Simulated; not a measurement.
# In4Ag4, BLYP: a self-consistent calculation at fixed positions

Program: an electronic-structure code (development build), plane waves with its own PAW datasets. The cell is disordered. It was generated, and needn't be a real material.

## Input

Lengths are in Å, energies in eV and positions fractional. Keys for the starting density, mixing and convergence are left out.

```yaml
crystal:
  lattice:
    - [7.248916, -2.103639, -1.183487]
    - [0.159241, 4.922006, 0.082935]
    - [-0.912231, -0.278754, 5.820603]
  atoms:
    - { symbol: In, position: [0.870449, 0.922212, 0.274861] }
    - { symbol: In, position: [0.332187, 0.769, 0.655332] }
    - { symbol: In, position: [0.332821, 0.254431, 0.370009] }
    - { symbol: In, position: [0.746767, 0.381692, 0.457719] }
    - { symbol: Ag, position: [0.009843, 0.470806, 0.103598] }
    - { symbol: Ag, position: [0.584138, 0.342323, 0.905273] }
    - { symbol: Ag, position: [0.140985, 0.198945, 0.747165] }
    - { symbol: Ag, position: [0.748916, 0.89461, 0.744402] }
kpoints:
  mp_grid: { grid: [3, 4, 3], shift: [0.5, 0.5, 0.5] }
magnetization:
  spin_polarized: false
scf:
  occupations: { method: fermi_dirac, width: 0.0644 }
  lower_state_search: "off"
hamiltonian:
  pseudopotentials: { kind: paw }
  xc: blyp
basis:
  ecutwfc: 420
```

## Result

- Free energy: -52877.4218 eV per cell, -6609.6777 eV per atom (its zero depends on the PAW datasets)
- Energy extrapolated to zero smearing: -52877.4001 eV per cell
- Valence electrons: 128
- k-points at the start of the run: 18
- Spin: not polarised

Electrons near each atom are the smooth valence density's integral over a sphere (radii in Å: In 1.40, Ag 1.40). The spheres may overlap, only waves up to 11 Å⁻¹ are summed, and the values aren't ionic charges.

| Atom | Electrons |
|---|---|
| In 1 | 11.45 |
| In 2 | 11.43 |
| In 3 | 11.44 |
| In 4 | 11.46 |
| Ag 5 | 17.95 |
| Ag 6 | 17.95 |
| Ag 7 | 17.99 |
| Ag 8 | 18.00 |

Long-wave Fourier components of the smooth valence density, as its integral over the cell times exp(-iG·r), in electrons:

| h k l | d, Å | Re | Im |
|---|---|---|---|
| 1 0 0 | 7.051 | 9.55 | 11.6 |
| 0 0 1 | 5.614 | 0.66 | 20.2 |
| 1 0 -1 | 5.239 | 4.39 | 20.9 |
| 0 1 0 | 4.741 | -4.41 | -23.7 |
| 1 -1 0 | 4.540 | 12.2 | 1.04 |
| 1 0 1 | 3.856 | 7.54 | -8.24 |
| 0 1 -1 | 3.846 | -12.5 | -21.2 |
| 1 -1 -1 | 3.689 | 3.71 | -14.5 |
| 2 0 0 | 3.525 | -13.8 | -4.87 |
| 1 1 0 | 3.521 | -9.77 | 5.17 |
| 2 0 -1 | 3.506 | 3.64 | -2.26 |
| 0 1 1 | 3.433 | -14.2 | 8.83 |
| 1 -1 1 | 3.389 | -17.8 | 8.92 |
| 1 1 -1 | 3.364 | -14.9 | 1.60 |

This state isn't known to be the ground state.
